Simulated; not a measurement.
# Ge6ZrRh6, r2SCAN: a self-consistent calculation at fixed positions

Program: an electronic-structure code (development build), plane waves with its own PAW datasets. The cell is a known structure type with other elements put in, at an estimated volume. It was generated, and needn't be a real material.

## Input

Lengths are in Å, energies in eV and positions fractional. Keys for the starting density, mixing and convergence are left out.

```yaml
crystal:
  lattice:
    - [2.563684, 4.440427, 0.0]
    - [-2.563684, 4.440427, 0.0]
    - [0.0, 0.0, 7.910392]
  atoms:
    - { symbol: Ge, position: [0.3333, 0.3334, 0.0] }
    - { symbol: Ge, position: [0.6666, 0.6667, 0.0] }
    - { symbol: Ge, position: [0.0, 0.0, 0.3418] }
    - { symbol: Ge, position: [0.0, 0.0, 0.6582] }
    - { symbol: Zr, position: [0.0, 0.0, 0.0] }
    - { symbol: Rh, position: [0.5, 0.5, 0.2491] }
    - { symbol: Rh, position: [0.5, 0.0, 0.2491] }
    - { symbol: Rh, position: [0.0, 0.5, 0.2491] }
    - { symbol: Rh, position: [0.0, 0.5, 0.7509] }
    - { symbol: Rh, position: [0.5, 0.0, 0.7509] }
    - { symbol: Rh, position: [0.5, 0.5, 0.7509] }
    - { symbol: Ge, position: [0.3333, 0.3334, 0.5] }
    - { symbol: Ge, position: [0.6666, 0.6667, 0.5] }
kpoints:
  mp_grid: { grid: [4, 4, 3], shift: [0.0, 0.0, 0.5] }
magnetization:
  spin_polarized: false
scf:
  occupations: { method: cold, width: 0.0762 }
  lower_state_search: "off"
hamiltonian:
  pseudopotentials: { kind: paw }
  xc: r2scan
basis:
  ecutwfc: 500
```

## Result

- Free energy: -68509.0567 eV per cell, -5269.9274 eV per atom (its zero depends on the PAW datasets)
- Energy extrapolated to zero smearing: -68509.0588 eV per cell
- Valence electrons: 198
- k-points at the start of the run: 14
- Spin: not polarised

Electrons near each atom are the smooth valence density's integral over a sphere (radii in Å: Ge 1.40, Zr 1.40, Rh 1.40). The spheres may overlap, only waves up to 11 Å⁻¹ are summed, and the values aren't ionic charges.

| Atom | Electrons |
|---|---|
| Ge 1 | 13.67 |
| Ge 2 | 13.67 |
| Ge 3 | 13.26 |
| Ge 4 | 13.26 |
| Zr 5 | 10.05 |
| Rh 6 | 16.91 |
| Rh 7 | 16.91 |
| Rh 8 | 16.91 |
| Rh 9 | 16.91 |
| Rh 10 | 16.91 |
| Rh 11 | 16.91 |
| Ge 12 | 13.48 |
| Ge 13 | 13.48 |

Long-wave Fourier components of the smooth valence density, as its integral over the cell times exp(-iG·r), in electrons:

| h k l | d, Å | Re | Im |
|---|---|---|---|
| 0 0 1 | 7.910 | -3.09 | 0.00 |
| 0 1 0 | 4.440 | -18.8 | 0.01 |
| 1 0 0 | 4.440 | -18.8 | -0.01 |
| 1 1 0 | 4.440 | -18.8 | 0.00 |
| 0 0 2 | 3.955 | -34.7 | 0.00 |
| 0 1 1 | 3.872 | -4.54 | 0.00 |
| 0 1 -1 | 3.872 | -4.54 | 0.00 |
| 1 0 1 | 3.872 | -4.54 | 0.00 |
| 1 0 -1 | 3.872 | -4.54 | 0.00 |
| 1 1 1 | 3.872 | -4.54 | 0.00 |
| 1 1 -1 | 3.872 | -4.54 | 0.00 |
| 0 1 2 | 2.954 | -0.03 | 0.01 |
| 0 1 -2 | 2.954 | -0.03 | 0.01 |
| 1 0 2 | 2.954 | -0.03 | -0.01 |

This state isn't known to be the ground state.
